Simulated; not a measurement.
# O2S2Ca2Cu2, PBE: a self-consistent calculation at fixed positions

Program: an electronic-structure code (development build), plane waves with its own PAW datasets. The cell is a known structure type with other elements put in, then strained and with its atoms displaced. It was generated, and needn't be a real material.

## Input

Lengths are in Å, energies in eV and positions fractional. Keys for the starting density, mixing and convergence are left out.

```yaml
crystal:
  lattice:
    - [3.934502, 0.008508, -0.00899]
    - [0.008508, 3.831927, 0.000822]
    - [-0.019161, 0.001752, 8.229516]
  atoms:
    - { symbol: O, position: [0.271096, 0.758222, 0.005329] }
    - { symbol: O, position: [0.743682, 0.253017, 0.996584] }
    - { symbol: S, position: [0.233331, 0.250611, 0.670033] }
    - { symbol: S, position: [0.742084, 0.767958, 0.335852] }
    - { symbol: Ca, position: [0.253882, 0.231495, 0.154648] }
    - { symbol: Ca, position: [0.748901, 0.751696, 0.857236] }
    - { symbol: Cu, position: [0.24703, 0.751614, 0.489787] }
    - { symbol: Cu, position: [0.747922, 0.253701, 0.507244] }
kpoints:
  mp_grid: { grid: [5, 5, 3], shift: [0.0, 0.0, 0.5] }
magnetization:
  spin_polarized: false
scf:
  occupations: { method: fermi_dirac }
  lower_state_search: "off"
hamiltonian:
  pseudopotentials: { kind: paw }
  xc: pbe
basis:
  ecutwfc: 420
```

## Result

- Free energy: -19828.2695 eV per cell, -2478.5337 eV per atom (its zero depends on the PAW datasets)
- Energy extrapolated to zero smearing: -19828.1509 eV per cell
- Valence electrons: 82
- k-points at the start of the run: 38
- Spin: not polarised

Electrons near each atom are the smooth valence density's integral over a sphere (radii in Å: O 0.95, S 1.32, Ca 1.40, Cu 1.40). The spheres may overlap, only waves up to 11 Å⁻¹ are summed, and the values aren't ionic charges.

| Atom | Electrons |
|---|---|
| O 1 | 5.55 |
| O 2 | 5.54 |
| S 3 | 5.36 |
| S 4 | 5.41 |
| Ca 5 | 8.59 |
| Ca 6 | 8.65 |
| Cu 7 | 18.68 |
| Cu 8 | 18.69 |

Long-wave Fourier components of the smooth valence density, as its integral over the cell times exp(-iG·r), in electrons:

| h k l | d, Å | Re | Im |
|---|---|---|---|
| 0 0 1 | 8.229 | -19.2 | -0.70 |
| 0 0 2 | 4.115 | 34.9 | 0.94 |
| 1 0 0 | 3.934 | -0.81 | 0.07 |
| 0 1 0 | 3.832 | 1.22 | 0.03 |
| 1 0 -1 | 3.556 | 5.35 | -0.23 |
| 1 0 1 | 3.543 | -7.62 | 0.85 |
| 0 1 1 | 3.474 | -1.88 | -0.60 |
| 0 1 -1 | 3.473 | 3.14 | 1.25 |
| 1 0 -2 | 2.850 | 11.1 | 1.17 |
| 1 0 2 | 2.837 | -12.4 | 0.86 |
| 0 1 2 | 2.805 | -17.1 | 0.58 |
| 0 1 -2 | 2.804 | 16.3 | 1.09 |
| 1 1 0 | 2.751 | 21.5 | -1.26 |
| 0 0 3 | 2.743 | -24.6 | -0.06 |

This state isn't known to be the ground state.
